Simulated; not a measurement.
# Pr2Ge3In6, r2SCAN: a self-consistent calculation at fixed positions

Program: an electronic-structure code (development build), plane waves with its own PAW datasets. The cell is a known structure type with other elements put in, then strained and with its atoms displaced. It was generated, and needn't be a real material.

## Input

Lengths are in Å, energies in eV and positions fractional. Keys for the starting density, mixing and convergence are left out.

```yaml
crystal:
  lattice:
    - [8.139645, -0.08451, 0.062299]
    - [-4.14301, 7.154148, -0.089778]
    - [0.033357, -0.036248, 4.393929]
  atoms:
    - { symbol: Pr, position: [0.342967, 0.665203, 0.047115] }
    - { symbol: Pr, position: [0.638648, 0.320005, 0.022699] }
    - { symbol: Ge, position: [0.405982, 0.007972, 0.515827] }
    - { symbol: Ge, position: [0.596125, 0.59835, 0.506593] }
    - { symbol: Ge, position: [0.955461, 0.345845, 0.464883] }
    - { symbol: In, position: [0.700339, 0.019283, 0.491624] }
    - { symbol: In, position: [0.260327, 0.238548, 0.629632] }
    - { symbol: In, position: [0.007708, 0.704973, 0.475111] }
    - { symbol: In, position: [0.176475, 0.01953, 0.961269] }
    - { symbol: In, position: [0.78967, 0.815092, 0.052181] }
    - { symbol: In, position: [0.945683, 0.239902, 0.046037] }
kpoints:
  mp_grid: { grid: [3, 3, 4], shift: [0.0, 0.5, 0.5] }
magnetization:
  spin_polarized: false
scf:
  occupations: { method: fermi_dirac }
  lower_state_search: standard
hamiltonian:
  pseudopotentials: { kind: paw }
  xc: r2scan
basis:
  ecutwfc: 500
```

## Result

- Free energy: -60468.7450 eV per cell, -5497.1586 eV per atom (its zero depends on the PAW datasets)
- Energy extrapolated to zero smearing: -60468.3717 eV per cell
- Valence electrons: 146
- k-points at the start of the run: 18
- Spin: not polarised

Electrons near each atom are the smooth valence density's integral over a sphere (radii in Å: Pr 1.40, Ge 1.40, In 1.40). The spheres may overlap, only waves up to 11 Å⁻¹ are summed, and the values aren't ionic charges.

| Atom | Electrons |
|---|---|
| Pr 1 | 10.37 |
| Pr 2 | 10.48 |
| Ge 3 | 13.19 |
| Ge 4 | 12.97 |
| Ge 5 | 13.77 |
| In 6 | 11.83 |
| In 7 | 11.86 |
| In 8 | 11.47 |
| In 9 | 11.96 |
| In 10 | 11.64 |
| In 11 | 12.18 |

Long-wave Fourier components of the smooth valence density, as its integral over the cell times exp(-iG·r), in electrons:

| h k l | d, Å | Re | Im |
|---|---|---|---|
| 1 -1 0 | 7.126 | 0.75 | 1.85 |
| 0 1 0 | 7.110 | 10.8 | -8.52 |
| 1 0 0 | 7.001 | 4.17 | 6.61 |
| 0 0 1 | 4.393 | -16.1 | -3.09 |
| 1 -2 0 | 4.133 | -11.6 | -20.2 |
| 2 -1 0 | 4.069 | -22.2 | 6.82 |
| 1 1 0 | 4.060 | -7.91 | -18.8 |
| 1 -1 1 | 3.776 | 19.3 | 11.8 |
| 0 1 -1 | 3.765 | -3.68 | -5.58 |
| 1 0 1 | 3.729 | 20.1 | -7.51 |
| 1 0 -1 | 3.713 | -4.80 | 3.56 |
| 0 1 1 | 3.710 | 10.1 | 4.09 |
| 1 -1 -1 | 3.705 | 3.52 | -6.23 |
| 2 -2 0 | 3.563 | 0.45 | -13.5 |

This state isn't known to be the ground state.
